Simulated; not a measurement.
# La, r2SCAN: a self-consistent calculation at fixed positions

Program: an electronic-structure code (development build), plane waves with its own PAW datasets. The cell is a known structure type with other elements put in, at an estimated volume. It was generated, and needn't be a real material.

## Input

Lengths are in Å, energies in eV and positions fractional. Keys for the starting density, mixing and convergence are left out.

```yaml
crystal:
  lattice:
    - [-2.482363, 2.482363, 2.482363]
    - [2.482363, -2.482363, 2.482363]
    - [2.482363, 2.482363, -2.482363]
  atoms:
    - { symbol: La, position: [0.0, 0.0, 0.0] }
kpoints:
  mp_grid: { grid: [5, 5, 5], shift: [0.0, 0.0, 0.0] }
magnetization:
  spin_polarized: false
scf:
  occupations: { method: fermi_dirac }
  lower_state_search: "off"
hamiltonian:
  pseudopotentials: { kind: paw }
  xc: r2scan
basis:
  ecutwfc: 500
```

## Result

- Free energy: -6264.0208 eV per cell, -6264.0208 eV per atom (its zero depends on the PAW datasets)
- Energy extrapolated to zero smearing: -6263.9646 eV per cell
- Valence electrons: 11
- k-points at the start of the run: 10
- Spin: not polarised

Electrons near each atom are the smooth valence density's integral over a sphere (radii in Å: La 1.40). The spheres may overlap, only waves up to 11 Å⁻¹ are summed, and the values aren't ionic charges.

| Atom | Electrons |
|---|---|
| La 1 | 8.03 |

Long-wave Fourier components of the smooth valence density, as its integral over the cell times exp(-iG·r), in electrons:

| h k l | d, Å | Re | Im |
|---|---|---|---|
| 0 0 1 | 3.511 | 4.88 | 0.00 |
| 0 1 0 | 3.511 | 4.88 | 0.00 |
| 0 1 -1 | 3.511 | 4.88 | 0.00 |
| 1 0 0 | 3.511 | 4.88 | 0.00 |
| 1 0 -1 | 3.511 | 4.88 | 0.00 |
| 1 -1 0 | 3.511 | 4.88 | 0.00 |
| 1 1 -1 | 2.482 | 2.88 | 0.00 |
| 1 -1 1 | 2.482 | 2.88 | 0.00 |
| 1 -1 -1 | 2.482 | 2.88 | 0.00 |
| 0 1 1 | 2.027 | 1.53 | 0.00 |
| 0 1 -2 | 2.027 | 1.53 | 0.00 |
| 0 2 -1 | 2.027 | 1.53 | 0.00 |
| 1 0 1 | 2.027 | 1.53 | 0.00 |
| 1 0 -2 | 2.027 | 1.53 | 0.00 |

This state isn't known to be the ground state.
